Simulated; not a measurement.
# LuCo2B2, PBE: a self-consistent calculation at fixed positions

Program: an electronic-structure code (development build), plane waves with its own PAW datasets. The cell is a known structure type with other elements put in, then strained and with its atoms displaced. It was generated, and needn't be a real material.

## Input

Lengths are in Å, energies in eV and positions fractional. Keys for the starting density, mixing and convergence are left out.

```yaml
crystal:
  lattice:
    - [0.016507, 3.469248, -0.018372]
    - [3.506252, 0.016507, 0.019131]
    - [1.734355, 1.768829, -4.973062]
  atoms:
    - { symbol: Lu, position: [0.018513, 0.009822, 0.992894] }
    - { symbol: Co, position: [0.780837, 0.22633, 0.508044] }
    - { symbol: Co, position: [0.243102, 0.765099, 0.512289] }
    - { symbol: B, position: [0.372573, 0.373213, 0.244359] }
    - { symbol: B, position: [0.644504, 0.64801, 0.754982] }
kpoints:
  mp_grid: { grid: [6, 5, 4], shift: [0.0, 0.5, 0.0] }
magnetization:
  spin_polarized: false
scf:
  occupations: { method: fermi_dirac }
  lower_state_search: "off"
hamiltonian:
  pseudopotentials: { kind: paw }
  xc: pbe
basis:
  ecutwfc: 420
```

## Result

- Free energy: -25298.4715 eV per cell, -5059.6943 eV per atom (its zero depends on the PAW datasets)
- Energy extrapolated to zero smearing: -25298.4144 eV per cell
- Valence electrons: 65
- k-points at the start of the run: 62
- Spin: not polarised

Electrons near each atom are the smooth valence density's integral over a sphere (radii in Å: Lu 1.40, Co 1.39, B 1.15). The spheres may overlap, only waves up to 11 Å⁻¹ are summed, and the values aren't ionic charges.

| Atom | Electrons |
|---|---|
| Lu 1 | 22.90 |
| Co 2 | 17.20 |
| Co 3 | 17.18 |
| B 4 | 2.74 |
| B 5 | 2.85 |

Long-wave Fourier components of the smooth valence density, as its integral over the cell times exp(-iG·r), in electrons:

| h k l | d, Å | Re | Im |
|---|---|---|---|
| 0 0 1 | 4.973 | -8.72 | 2.89 |
| 0 1 0 | 3.318 | 19.3 | -0.89 |
| 0 1 1 | 3.295 | 12.1 | -0.02 |
| 1 0 1 | 3.286 | 12.9 | -0.79 |
| 1 0 0 | 3.265 | 19.0 | -2.22 |
| 0 0 2 | 2.486 | 35.4 | -1.54 |
| 1 1 1 | 2.478 | -5.52 | 0.28 |
| 1 -1 0 | 2.454 | -4.76 | 1.43 |
| 0 1 -1 | 2.422 | 13.7 | -1.89 |
| 1 0 2 | 2.410 | 17.9 | -0.87 |
| 0 1 2 | 2.396 | 19.0 | 0.00 |
| 1 0 -1 | 2.384 | 12.8 | -2.38 |
| 1 1 0 | 2.218 | 34.1 | -3.42 |
| 1 1 2 | 2.218 | 34.5 | -4.89 |

This state isn't known to be the ground state.
